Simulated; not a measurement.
# Pd4Pb2La4, HSE06: a self-consistent calculation at fixed positions

Program: an electronic-structure code (development build), plane waves with its own PAW datasets. The cell matches entry 1532870 of the Crystallography Open Database, at 0.993 times its volume per atom.

## Input

Lengths are in Å, energies in eV and positions fractional. Keys for the starting density, mixing and convergence are left out.

```yaml
crystal:
  lattice:
    - [7.932388, 0.0, 0.0]
    - [0.0, 7.932388, 0.0]
    - [0.0, 0.0, 3.924443]
  atoms:
    - { symbol: Pd, position: [0.3767, 0.8767, 0.0] }
    - { symbol: Pd, position: [0.1233, 0.3767, 0.0] }
    - { symbol: Pd, position: [0.6233, 0.1233, 0.0] }
    - { symbol: Pd, position: [0.8767, 0.6233, 0.0] }
    - { symbol: Pb, position: [0.0, 0.0, 0.0] }
    - { symbol: Pb, position: [0.5, 0.5, 0.0] }
    - { symbol: La, position: [0.1778, 0.6778, 0.5] }
    - { symbol: La, position: [0.3222, 0.1778, 0.5] }
    - { symbol: La, position: [0.8222, 0.3222, 0.5] }
    - { symbol: La, position: [0.6778, 0.8222, 0.5] }
kpoints:
  mp_grid: { grid: [1, 1, 3], shift: [0, 0, 0] }
magnetization:
  spin_polarized: false
scf:
  occupations: { method: fermi_dirac }
hamiltonian:
  pseudopotentials: { kind: paw }
  xc: hse06
basis:
  ecutwfc: 420
```

## Result

The hybrid ran on the mesh above. Its free energy and density were then corrected to a 3×3×5 mesh, by adding the change that a PBE run showed between the two meshes.

- Free energy: -76749.5520 eV per cell, -7674.9552 eV per atom (its zero depends on the PAW datasets)
- Valence electrons: 144
- k-points at the start of the run: 2
- Spin: not polarised

Electrons near each atom are the smooth valence density's integral over a sphere (radii in Å: Pd 1.40, Pb 1.40, La 1.40). The spheres may overlap, only waves up to 11 Å⁻¹ are summed, and the values aren't ionic charges.

| Atom | Electrons |
|---|---|
| Pd 1 | 17.41 |
| Pd 2 | 17.41 |
| Pd 3 | 17.41 |
| Pd 4 | 17.41 |
| Pb 5 | 12.09 |
| Pb 6 | 12.09 |
| La 7 | 8.19 |
| La 8 | 8.19 |
| La 9 | 8.19 |
| La 10 | 8.19 |

Long-wave Fourier components of the smooth valence density, as its integral over the cell times exp(-iG·r), in electrons:

| h k l | d, Å | Re | Im |
|---|---|---|---|
| 1 1 0 | 5.609 | -15.4 | 0.00 |
| 1 -1 0 | 5.609 | -15.4 | 0.00 |
| 0 2 0 | 3.966 | 5.92 | 0.00 |
| 2 0 0 | 3.966 | 5.92 | 0.00 |
| 0 0 1 | 3.924 | 51.6 | 0.00 |
| 1 2 0 | 3.547 | 22.4 | 0.00 |
| 1 -2 0 | 3.547 | -22.4 | 0.00 |
| 2 1 0 | 3.547 | -22.4 | 0.00 |
| 2 -1 0 | 3.547 | 22.4 | 0.00 |
| 1 1 1 | 3.216 | -5.74 | 0.00 |
| 1 1 -1 | 3.216 | -5.74 | 0.00 |
| 1 -1 1 | 3.216 | -5.74 | 0.00 |
| 1 -1 -1 | 3.216 | -5.74 | 0.00 |
| 2 2 0 | 2.804 | 19.2 | 0.00 |

This state isn't known to be the ground state.
